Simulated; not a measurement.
# Ga6Hf4, PBE: a self-consistent calculation at fixed positions

Program: an electronic-structure code (development build), plane waves with its own PAW datasets. The cell is a crystal's, with a point defect. It was generated, and needn't be a real material.

## Input

Lengths are in Å, energies in eV and positions fractional. Keys for the starting density, mixing and convergence are left out.

```yaml
crystal:
  lattice:
    - [-4.626352, 0.125593, 2.625601]
    - [4.805273, -0.093627, 2.933024]
    - [-0.06944, 6.951246, 2.819124]
  atoms:
    - { symbol: Ga, position: [0.603944, 0.602651, 0.003245] }
    - { symbol: Ga, position: [0.37966, 0.865849, 0.499702] }
    - { symbol: Hf, position: [0.764647, 0.131474, 0.103836] }
    - { symbol: Hf, position: [0.22928, 0.887546, 0.899538] }
    - { symbol: Ga, position: [0.872642, 0.016242, 0.614505] }
    - { symbol: Hf, position: [0.622608, 0.486486, 0.396963] }
    - { symbol: Hf, position: [0.170003, 0.549064, 0.247009] }
    - { symbol: Ga, position: [0.800764, 0.423816, 0.760438] }
    - { symbol: Ga, position: [0.328209, 0.441828, 0.746196] }
    - { symbol: Ga, position: [0.193327, 0.061943, 0.25896] }
kpoints:
  mp_grid: { grid: [4, 4, 3], shift: [0.5, 0.5, 0.0] }
magnetization:
  spin_polarized: false
scf:
  occupations: { method: fermi_dirac }
  lower_state_search: "off"
hamiltonian:
  pseudopotentials: { kind: paw }
  xc: pbe
basis:
  ecutwfc: 420
```

## Result

- Free energy: -85584.3262 eV per cell, -8558.4326 eV per atom (its zero depends on the PAW datasets)
- Energy extrapolated to zero smearing: -85584.2246 eV per cell
- Valence electrons: 182
- k-points at the start of the run: 24
- Spin: not polarised

Electrons near each atom are the smooth valence density's integral over a sphere (radii in Å: Ga 1.40, Hf 1.40). The spheres may overlap, only waves up to 11 Å⁻¹ are summed, and the values aren't ionic charges.

| Atom | Electrons |
|---|---|
| Ga 1 | 12.37 |
| Ga 2 | 12.21 |
| Hf 3 | 23.99 |
| Hf 4 | 23.97 |
| Ga 5 | 11.88 |
| Hf 6 | 24.04 |
| Hf 7 | 24.38 |
| Ga 8 | 12.27 |
| Ga 9 | 12.26 |
| Ga 10 | 12.34 |

Long-wave Fourier components of the smooth valence density, as its integral over the cell times exp(-iG·r), in electrons:

| h k l | d, Å | Re | Im |
|---|---|---|---|
| 0 0 1 | 6.929 | 10.4 | -19.1 |
| 1 -1 0 | 4.705 | -13.1 | -2.56 |
| 0 1 0 | 4.657 | -11.5 | 3.42 |
| 0 1 1 | 4.621 | 9.68 | 11.2 |
| 1 0 1 | 4.455 | 9.61 | -3.65 |
| 1 0 0 | 4.363 | -7.10 | -6.25 |
| 1 -1 1 | 3.980 | -4.41 | 9.34 |
| 1 -1 -1 | 3.810 | -26.7 | -2.47 |
| 0 0 2 | 3.465 | -11.5 | 9.08 |
| 0 1 -1 | 3.389 | 19.5 | -10.2 |
| 0 1 2 | 3.348 | 6.04 | -6.29 |
| 1 0 2 | 3.335 | 1.74 | 9.77 |
| 1 0 -1 | 3.222 | 8.95 | -1.32 |
| 1 -1 2 | 2.854 | 50.5 | -0.68 |

This state isn't known to be the ground state.
